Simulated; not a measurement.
# Sr2Fe2O4, r2SCAN +U: a self-consistent calculation at fixed positions

Program: an electronic-structure code (development build), plane waves with its own PAW datasets. The cell matches entry 4124111 of the Crystallography Open Database, at 1.010 times its volume per atom.

## Input

Lengths are in Å, energies in eV and positions fractional. Keys for the starting density, mixing and convergence are left out.

```yaml
crystal:
  lattice:
    - [4.00440366, 4.00440366, 0.0]
    - [0.0, 4.00440366, 3.4864189]
    - [4.00440366, 0.0, 3.4864189]
  atoms:
    - { symbol: Sr, position: [0.25, 0.25, 0.25] }
    - { symbol: Sr, position: [0.75, 0.75, 0.75] }
    - { symbol: Fe, position: [0.0, 0.0, 0.0] }
    - { symbol: Fe, position: [0.5, 0.5, 0.5] }
    - { symbol: O, position: [0.25, 0.75, 0.25] }
    - { symbol: O, position: [0.75, 0.25, 0.75] }
    - { symbol: O, position: [0.25, 0.25, 0.75] }
    - { symbol: O, position: [0.75, 0.75, 0.25] }
kpoints:
  mp_grid: { grid: [4, 4, 4], shift: [0.0, 0.0, 0.0] }
magnetization:
  spin_polarized: true
scf:
  occupations: { method: fermi_dirac }
hamiltonian:
  pseudopotentials: { kind: paw }
  xc: r2scan
  hubbard:
    projectors: all-electron-ortho-atomic
    sites: [{ species: Fe, l: d, u: 3.88, j: 0.66 }]
basis:
  ecutwfc: 500
```

## Result

- Free energy: -18362.0673 eV per cell, -2295.2584 eV per atom (its zero depends on the PAW datasets)
- Energy extrapolated to zero smearing: -18362.0672 eV per cell
- Valence electrons: 76
- k-points at the start of the run: 36 (the crystal's symmetry wasn't imposed)
- Spin: collinear
- Total spin moment of the cell: about 0.0 μB

Electrons near each atom are the smooth valence density's integral over a sphere (radii in Å: Sr 1.40, Fe 1.40, O 0.95). The spheres may overlap, only waves up to 11 Å⁻¹ are summed, and the values aren't ionic charges. The spin moments are the program's own, from other spheres that don't overlap.

| Atom | Electrons | Spin moment, μB |
|---|---|---|
| Sr 1 | 8.10 | 0.00 |
| Sr 2 | 8.10 | 0.00 |
| Fe 3 | 15.66 | -3.36 |
| Fe 4 | 15.66 | 3.36 |
| O 5 | 5.74 | 0.00 |
| O 6 | 5.74 | 0.00 |
| O 7 | 5.74 | 0.00 |
| O 8 | 5.74 | 0.00 |

Long-wave Fourier components of the smooth valence density, as its integral over the cell times exp(-iG·r), in electrons:

| h k l | d, Å | Re | Im |
|---|---|---|---|
| 1 0 1 | 4.004 | 13.3 | 0.00 |
| 1 1 0 | 4.004 | 13.3 | 0.00 |
| 0 1 1 | 3.486 | 33.2 | 0.00 |
| 0 1 -1 | 2.832 | 13.0 | 0.00 |
| 2 1 1 | 2.832 | 13.0 | 0.00 |
| 1 0 -1 | 2.630 | 28.6 | 0.00 |
| 1 1 2 | 2.630 | 28.6 | 0.00 |
| 1 2 1 | 2.630 | 28.6 | 0.00 |
| 1 -1 0 | 2.630 | 28.6 | 0.00 |
| 0 0 2 | 2.198 | -1.21 | 0.00 |
| 0 2 0 | 2.198 | -1.21 | 0.00 |
| 2 0 0 | 2.198 | -1.21 | 0.00 |
| 2 2 2 | 2.198 | -1.21 | 0.00 |
| 2 0 2 | 2.002 | 34.0 | 0.00 |

This state isn't known to be the ground state.
